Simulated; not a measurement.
# La3Mg3Sb3, r2SCAN: a self-consistent calculation at fixed positions

Program: an electronic-structure code (development build), plane waves with its own PAW datasets. The cell is a known structure type with other elements put in, at an estimated volume. It was generated, and needn't be a real material.

## Input

Lengths are in Å, energies in eV and positions fractional. Keys for the starting density, mixing and convergence are left out.

```yaml
crystal:
  lattice:
    - [7.692609, 0.0, 0.0]
    - [-3.846304, 6.661998, 0.0]
    - [0.0, 0.0, 4.704769]
  atoms:
    - { symbol: La, position: [0.42374, 0.0, 0.0] }
    - { symbol: La, position: [0.57626, 0.57626, 0.0] }
    - { symbol: La, position: [0.0, 0.42374, 0.0] }
    - { symbol: Mg, position: [0.7552, 0.0, 0.5] }
    - { symbol: Mg, position: [0.2448, 0.2448, 0.5] }
    - { symbol: Mg, position: [0.0, 0.7552, 0.5] }
    - { symbol: Sb, position: [0.0, 0.0, 0.0] }
    - { symbol: Sb, position: [0.6667, 0.3333, 0.5] }
    - { symbol: Sb, position: [0.3333, 0.6667, 0.5] }
kpoints:
  mp_grid: { grid: [3, 3, 4], shift: [0.0, 0.0, 0.5] }
magnetization:
  spin_polarized: false
scf:
  occupations: { method: fermi_dirac }
  lower_state_search: "off"
hamiltonian:
  pseudopotentials: { kind: paw }
  xc: r2scan
basis:
  ecutwfc: 500
```

## Result

- Free energy: -44077.5028 eV per cell, -4897.5003 eV per atom (its zero depends on the PAW datasets)
- Energy extrapolated to zero smearing: -44077.4026 eV per cell
- Valence electrons: 108
- k-points at the start of the run: 8
- Spin: not polarised

Electrons near each atom are the smooth valence density's integral over a sphere (radii in Å: La 1.40, Mg 1.40, Sb 1.40). The spheres may overlap, only waves up to 11 Å⁻¹ are summed, and the values aren't ionic charges.

| Atom | Electrons |
|---|---|
| La 1 | 8.25 |
| La 2 | 8.25 |
| La 3 | 8.25 |
| Mg 4 | 8.91 |
| Mg 5 | 8.91 |
| Mg 6 | 8.91 |
| Sb 7 | 13.19 |
| Sb 8 | 13.30 |
| Sb 9 | 13.30 |

Long-wave Fourier components of the smooth valence density, as its integral over the cell times exp(-iG·r), in electrons:

| h k l | d, Å | Re | Im |
|---|---|---|---|
| 0 1 0 | 6.662 | 2.93 | 0.00 |
| 1 0 0 | 6.662 | 2.93 | 0.00 |
| 1 -1 0 | 6.662 | 2.92 | 0.00 |
| 0 0 1 | 4.705 | -16.3 | 0.00 |
| 1 1 0 | 3.846 | 17.9 | 5.08 |
| 1 -2 0 | 3.846 | 17.9 | 5.08 |
| 2 -1 0 | 3.846 | 17.9 | -5.08 |
| 0 1 1 | 3.843 | 8.61 | 0.00 |
| 0 1 -1 | 3.843 | 8.61 | 0.00 |
| 1 0 1 | 3.843 | 8.61 | 0.00 |
| 1 0 -1 | 3.843 | 8.61 | 0.00 |
| 1 -1 1 | 3.843 | 8.62 | 0.00 |
| 1 -1 -1 | 3.843 | 8.62 | 0.00 |
| 0 2 0 | 3.331 | 2.59 | 0.00 |

This state isn't known to be the ground state.
